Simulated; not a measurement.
# F6VHf, r2SCAN: a self-consistent calculation at fixed positions

Program: an electronic-structure code (development build), plane waves with its own PAW datasets. The cell is strained, with displaced atoms. It was generated, and needn't be a real material.

## Input

Lengths are in Å, energies in eV and positions fractional. Keys for the starting density, mixing and convergence are left out.

```yaml
crystal:
  lattice:
    - [-0.003928, 4.084529, 4.136511]
    - [4.102875, 0.003797, 4.128787]
    - [4.110349, 4.084279, -0.003678]
  atoms:
    - { symbol: F, position: [0.231344, 0.245505, 0.756141] }
    - { symbol: F, position: [0.770737, 0.783991, 0.231421] }
    - { symbol: F, position: [0.767104, 0.239941, 0.240561] }
    - { symbol: F, position: [0.24023, 0.791775, 0.729964] }
    - { symbol: F, position: [0.242134, 0.738302, 0.260519] }
    - { symbol: F, position: [0.764303, 0.26326, 0.738733] }
    - { symbol: V, position: [0.516391, 0.49878, 0.484366] }
    - { symbol: Hf, position: [0.985458, 0.00579, 0.014696] }
kpoints:
  mp_grid: { grid: [4, 4, 4], shift: [0.5, 0.5, 0.5] }
magnetization:
  spin_polarized: false
scf:
  occupations: { method: fermi_dirac }
  lower_state_search: "off"
hamiltonian:
  pseudopotentials: { kind: paw }
  xc: r2scan
basis:
  ecutwfc: 500
```

## Result

- Free energy: -23517.1510 eV per cell, -2939.6439 eV per atom (its zero depends on the PAW datasets)
- Energy extrapolated to zero smearing: -23516.9640 eV per cell
- Valence electrons: 81
- k-points at the start of the run: 32
- Spin: not polarised

Electrons near each atom are the smooth valence density's integral over a sphere (radii in Å: F 0.96, V 1.40, Hf 1.40). The spheres may overlap, only waves up to 11 Å⁻¹ are summed, and the values aren't ionic charges.

| Atom | Electrons |
|---|---|
| F 1 | 6.77 |
| F 2 | 6.88 |
| F 3 | 6.84 |
| F 4 | 6.76 |
| F 5 | 6.78 |
| F 6 | 6.78 |
| V 7 | 11.94 |
| Hf 8 | 24.85 |

Long-wave Fourier components of the smooth valence density, as its integral over the cell times exp(-iG·r), in electrons:

| h k l | d, Å | Re | Im |
|---|---|---|---|
| 1 0 0 | 4.748 | 14.4 | 2.82 |
| 0 0 1 | 4.748 | 10.5 | -2.84 |
| 1 1 1 | 4.742 | 14.6 | -1.00 |
| 0 1 0 | 4.737 | 13.5 | -1.21 |
| 1 1 0 | 4.135 | 42.6 | -0.47 |
| 0 1 1 | 4.109 | 42.3 | -2.16 |
| 1 0 1 | 4.082 | 42.2 | 1.44 |
| 1 0 -1 | 2.918 | 14.0 | 2.98 |
| 1 2 1 | 2.910 | 15.0 | 1.51 |
| 2 1 1 | 2.906 | 14.8 | 0.68 |
| 0 1 -1 | 2.904 | 14.2 | -0.34 |
| 1 1 2 | 2.897 | 14.0 | -2.06 |
| 1 -1 0 | 2.895 | 14.4 | 1.55 |
| 2 1 0 | 2.491 | 6.55 | 3.96 |

This state isn't known to be the ground state.
